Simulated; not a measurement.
# CaPd, r2SCAN: a self-consistent calculation at fixed positions

Program: an electronic-structure code (development build), plane waves with its own PAW datasets. The cell is a known structure type with other elements put in, then strained and with its atoms displaced. It was generated, and needn't be a real material.

## Input

Lengths are in Å, energies in eV and positions fractional. Keys for the starting density, mixing and convergence are left out.

```yaml
crystal:
  lattice:
    - [2.844738, -0.010965, -0.079137]
    - [-1.431865, 2.706532, 0.051847]
    - [-0.122593, 0.021964, 4.885682]
  atoms:
    - { symbol: Ca, position: [0.371376, 0.67276, 0.52887] }
    - { symbol: Pd, position: [0.96808, 0.979409, 0.990335] }
kpoints:
  mp_grid: { grid: [7, 7, 4], shift: [0.0, 0.0, 0.0] }
magnetization:
  spin_polarized: false
scf:
  occupations: { method: methfessel_paxton, width: 0.1166 }
  lower_state_search: "off"
hamiltonian:
  pseudopotentials: { kind: paw }
  xc: r2scan
basis:
  ecutwfc: 500
```

## Result

- Free energy: -8807.1684 eV per cell, -4403.5842 eV per atom (its zero depends on the PAW datasets)
- Energy extrapolated to zero smearing: -8807.1680 eV per cell
- Valence electrons: 28
- k-points at the start of the run: 99
- Spin: not polarised

Electrons near each atom are the smooth valence density's integral over a sphere (radii in Å: Ca 1.40, Pd 1.40). The spheres may overlap, only waves up to 11 Å⁻¹ are summed, and the values aren't ionic charges.

| Atom | Electrons |
|---|---|
| Ca 1 | 8.78 |
| Pd 2 | 17.29 |

Long-wave Fourier components of the smooth valence density, as its integral over the cell times exp(-iG·r), in electrons:

| h k l | d, Å | Re | Im |
|---|---|---|---|
| 0 0 1 | 4.880 | 7.68 | 2.33 |
| 0 1 0 | 2.701 | 8.16 | 5.89 |
| 1 -1 0 | 2.522 | 8.39 | 5.25 |
| 1 0 0 | 2.508 | 6.39 | -1.47 |
| 0 0 2 | 2.440 | 13.7 | -0.45 |
| 0 1 1 | 2.372 | 10.4 | -2.49 |
| 0 1 -1 | 2.354 | 11.9 | -2.89 |
| 1 -1 -1 | 2.289 | 11.0 | -3.72 |
| 1 0 -1 | 2.270 | 11.1 | 4.78 |
| 1 -1 1 | 2.196 | 8.93 | -2.92 |
| 1 0 1 | 2.193 | 11.4 | 4.62 |
| 0 1 2 | 1.819 | 5.73 | 4.65 |
| 0 1 -2 | 1.803 | 3.96 | 2.09 |
| 1 -1 -2 | 1.800 | 4.31 | 2.07 |

This state isn't known to be the ground state.
